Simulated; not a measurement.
# Co2O2Cl2, PBE0: a self-consistent calculation at fixed positions

Program: an electronic-structure code (development build), plane waves with its own PAW datasets. The cell is a known structure type with other elements put in, at an estimated volume. It was generated, and needn't be a real material.

## Input

Lengths are in Å, energies in eV and positions fractional. Keys for the starting density, mixing and convergence are left out.

```yaml
crystal:
  lattice:
    - [3.750688, 0.0, 0.0]
    - [0.0, 7.951458, 0.0]
    - [0.0, 0.0, 3.300605]
  atoms:
    - { symbol: Co, position: [0.0, 0.097, 0.5], spin: 3.0 }
    - { symbol: Co, position: [0.5, 0.903, 0.0], spin: 3.0 }
    - { symbol: O, position: [0.0, 0.917, 0.0], spin: 0.0 }
    - { symbol: O, position: [0.5, 0.083, 0.5], spin: 0.0 }
    - { symbol: Cl, position: [0.0, 0.305, 0.0], spin: 0.0 }
    - { symbol: Cl, position: [0.5, 0.695, 0.5], spin: 0.0 }
kpoints:
  mp_grid: { grid: [5, 3, 5], shift: [0, 0, 0] }
magnetization:
  spin_polarized: true
scf:
  occupations: { method: methfessel_paxton, width: 0.1008 }
hamiltonian:
  pseudopotentials: { kind: paw }
  xc: pbe0
basis:
  ecutwfc: 420
```

## Result

- Free energy: -13544.5464 eV per cell, -2257.4244 eV per atom (its zero depends on the PAW datasets)
- Energy extrapolated to zero smearing: -13544.5464 eV per cell
- Valence electrons: 60
- k-points at the start of the run: 18
- Spin: collinear
- Total spin moment of the cell: about 8.0 μB

Electrons near each atom are the smooth valence density's integral over a sphere (radii in Å: Co 1.39, O 0.95, Cl 1.28). The spheres may overlap, only waves up to 11 Å⁻¹ are summed, and the values aren't ionic charges. The spin moments are the program's own, from other spheres that don't overlap.

| Atom | Electrons | Spin moment, μB |
|---|---|---|
| Co 1 | 16.78 | 2.98 |
| Co 2 | 16.78 | 2.98 |
| O 3 | 5.74 | 0.49 |
| O 4 | 5.74 | 0.49 |
| Cl 5 | 6.24 | 0.26 |
| Cl 6 | 6.24 | 0.26 |

Long-wave Fourier components of the smooth valence density, as its integral over the cell times exp(-iG·r), in electrons:

| h k l | d, Å | Re | Im |
|---|---|---|---|
| 0 1 0 | 7.952 | 31.8 | 0.00 |
| 0 2 0 | 3.976 | 7.21 | 0.00 |
| 1 1 0 | 3.392 | 0.00 | -17.7 |
| 1 -1 0 | 3.392 | 0.00 | 17.7 |
| 0 1 1 | 3.048 | 0.00 | 11.8 |
| 0 1 -1 | 3.048 | 0.00 | 11.8 |
| 1 2 0 | 2.728 | 0.00 | -11.1 |
| 1 -2 0 | 2.728 | 0.00 | 11.1 |
| 0 3 0 | 2.651 | -0.96 | 0.00 |
| 0 2 1 | 2.539 | 0.00 | 31.1 |
| 0 2 -1 | 2.539 | 0.00 | 31.1 |
| 1 0 1 | 2.478 | -9.36 | 0.00 |
| 1 0 -1 | 2.478 | -9.36 | 0.00 |
| 1 1 1 | 2.366 | -12.7 | 0.00 |

This state isn't known to be the ground state. A hybrid can settle in a wrong state on a partly filled d or f shell, so these values are doubtful.
